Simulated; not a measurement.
# Yb2Bi2Au2, r2SCAN +U: a self-consistent calculation at fixed positions

Program: an electronic-structure code (development build), plane waves with its own PAW datasets. The cell matches entry 1510603 of the Crystallography Open Database, at 0.973 times its volume per atom.

## Input

Lengths are in Å, energies in eV and positions fractional. Keys for the starting density, mixing and convergence are left out.

```yaml
crystal:
  lattice:
    - [3.39241651, 6.78483302, 3.39241651]
    - [3.39241651, 0.0, 3.39241651]
    - [-3.39241651, 0.0, 3.39241651]
  atoms:
    - { symbol: Yb, position: [0.25, 0.25, 0.0] }
    - { symbol: Yb, position: [0.75, 0.25, 0.5] }
    - { symbol: Bi, position: [0.0, 0.5, 0.5] }
    - { symbol: Bi, position: [0.5, 0.5, 0.0] }
    - { symbol: Au, position: [0.0, 0.0, 0.0] }
    - { symbol: Au, position: [0.5, 0.0, 0.5] }
kpoints:
  mp_grid: { grid: [3, 5, 4], shift: [0.5, 0.5, 0.0] }
magnetization:
  spin_polarized: true
scf:
  occupations: { method: gaussian, width: 0.0797 }
hamiltonian:
  pseudopotentials: { kind: paw }
  xc: r2scan
  hubbard:
    projectors: all-electron-ortho-atomic
    sites: [{ species: Yb, l: f, u_eff: 3.95 }]
basis:
  ecutwfc: 500
```

## Result

- Free energy: -78761.7686 eV per cell, -13126.9614 eV per atom (its zero depends on the PAW datasets)
- Energy extrapolated to zero smearing: -78761.7619 eV per cell
- Valence electrons: 116
- k-points at the start of the run: 31 (the crystal's symmetry wasn't imposed)
- Spin: collinear, with every site's spin moment under 0.01 μB

Electrons near each atom are the smooth valence density's integral over a sphere (radii in Å: Yb 1.40, Bi 1.40, Au 1.40). The spheres may overlap, only waves up to 11 Å⁻¹ are summed, and the values aren't ionic charges.

| Atom | Electrons |
|---|---|
| Yb 1 | 22.29 |
| Yb 2 | 22.29 |
| Bi 3 | 13.00 |
| Bi 4 | 13.00 |
| Au 5 | 17.84 |
| Au 6 | 17.84 |

Long-wave Fourier components of the smooth valence density, as the integral over the cell of the density times exp(-iG·r), in electrons:

| h k l | d, Å | Re | Im |
|---|---|---|---|
| 0 1 0 | 3.917 | 8.27 | -37.6 |
| 1 0 1 | 3.917 | 8.25 | -37.6 |
| 1 0 -1 | 3.917 | 8.25 | -37.6 |
| 2 1 0 | 3.917 | 8.28 | 37.6 |
| 1 1 1 | 3.392 | 8.47 | 0.00 |
| 1 1 -1 | 3.392 | 8.47 | 0.00 |
| 2 0 0 | 3.392 | 8.49 | 0.00 |
| 0 0 2 | 2.399 | 58.7 | 0.00 |
| 1 -1 1 | 2.399 | 58.7 | 0.00 |
| 1 -1 -1 | 2.399 | 58.7 | 0.00 |
| 2 2 0 | 2.399 | 58.6 | 0.00 |
| 3 1 1 | 2.399 | 58.7 | 0.00 |
| 3 1 -1 | 2.399 | 58.7 | 0.00 |
| 0 1 2 | 2.046 | 5.62 | -24.4 |

This state isn't known to be the ground state.
